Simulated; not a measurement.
# Ru5Gd, r2SCAN: a self-consistent calculation at fixed positions

Program: an electronic-structure code (development build), plane waves with its own PAW datasets. The cell is a known structure type with other elements put in, at an estimated volume. It was generated, and needn't be a real material.

## Input

Lengths are in Å, energies in eV and positions fractional. Keys for the starting density, mixing and convergence are left out.

```yaml
crystal:
  lattice:
    - [5.194335, 0.0, 0.0]
    - [-2.597168, 4.498431, 0.0]
    - [0.0, 0.0, 4.17746]
  atoms:
    - { symbol: Ru, position: [0.5, 0.0, 0.5] }
    - { symbol: Ru, position: [0.5, 0.5, 0.5] }
    - { symbol: Ru, position: [0.0, 0.5, 0.5] }
    - { symbol: Ru, position: [0.3333, 0.6667, 0.0] }
    - { symbol: Ru, position: [0.6666, 0.3333, 0.0] }
    - { symbol: Gd, position: [0.0, 0.0, 0.0] }
kpoints:
  mp_grid: { grid: [4, 4, 4], shift: [0.0, 0.0, 0.5] }
magnetization:
  spin_polarized: false
scf:
  occupations: { method: gaussian, width: 0.156 }
hamiltonian:
  pseudopotentials: { kind: paw }
  xc: r2scan
basis:
  ecutwfc: 500
```

## Result

- Free energy: -38790.4488 eV per cell, -6465.0748 eV per atom (its zero depends on the PAW datasets)
- Energy extrapolated to zero smearing: -38790.3679 eV per cell
- Valence electrons: 98
- k-points at the start of the run: 32 (the crystal's symmetry wasn't imposed)
- Spin: not polarised

Electrons near each atom are the smooth valence density's integral over a sphere (radii in Å: Ru 1.40, Gd 1.40). The spheres may overlap, only waves up to 11 Å⁻¹ are summed, and the values aren't ionic charges.

| Atom | Electrons |
|---|---|
| Ru 1 | 15.48 |
| Ru 2 | 15.47 |
| Ru 3 | 15.47 |
| Ru 4 | 15.43 |
| Ru 5 | 15.43 |
| Gd 6 | 15.89 |

Long-wave Fourier components of the smooth valence density, as its integral over the cell times exp(-iG·r), in electrons:

| h k l | d, Å | Re | Im |
|---|---|---|---|
| 0 1 0 | 4.498 | -11.5 | 0.00 |
| 1 -1 0 | 4.498 | -11.5 | 0.00 |
| 1 0 0 | 4.498 | -11.5 | 0.00 |
| 0 0 1 | 4.178 | 1.05 | 0.00 |
| 0 1 1 | 3.061 | 10.6 | 0.00 |
| 0 1 -1 | 3.061 | 10.7 | 0.00 |
| 1 -1 1 | 3.061 | 10.7 | 0.00 |
| 1 -1 -1 | 3.061 | 10.6 | 0.00 |
| 1 0 1 | 3.061 | 10.6 | 0.00 |
| 1 0 -1 | 3.061 | 10.7 | 0.00 |
| 1 -2 0 | 2.597 | 17.4 | 0.01 |
| 1 1 0 | 2.597 | 17.4 | 0.01 |
| 2 -1 0 | 2.597 | 17.3 | 0.01 |
| 0 2 0 | 2.249 | 21.5 | 0.00 |

This state isn't known to be the ground state.
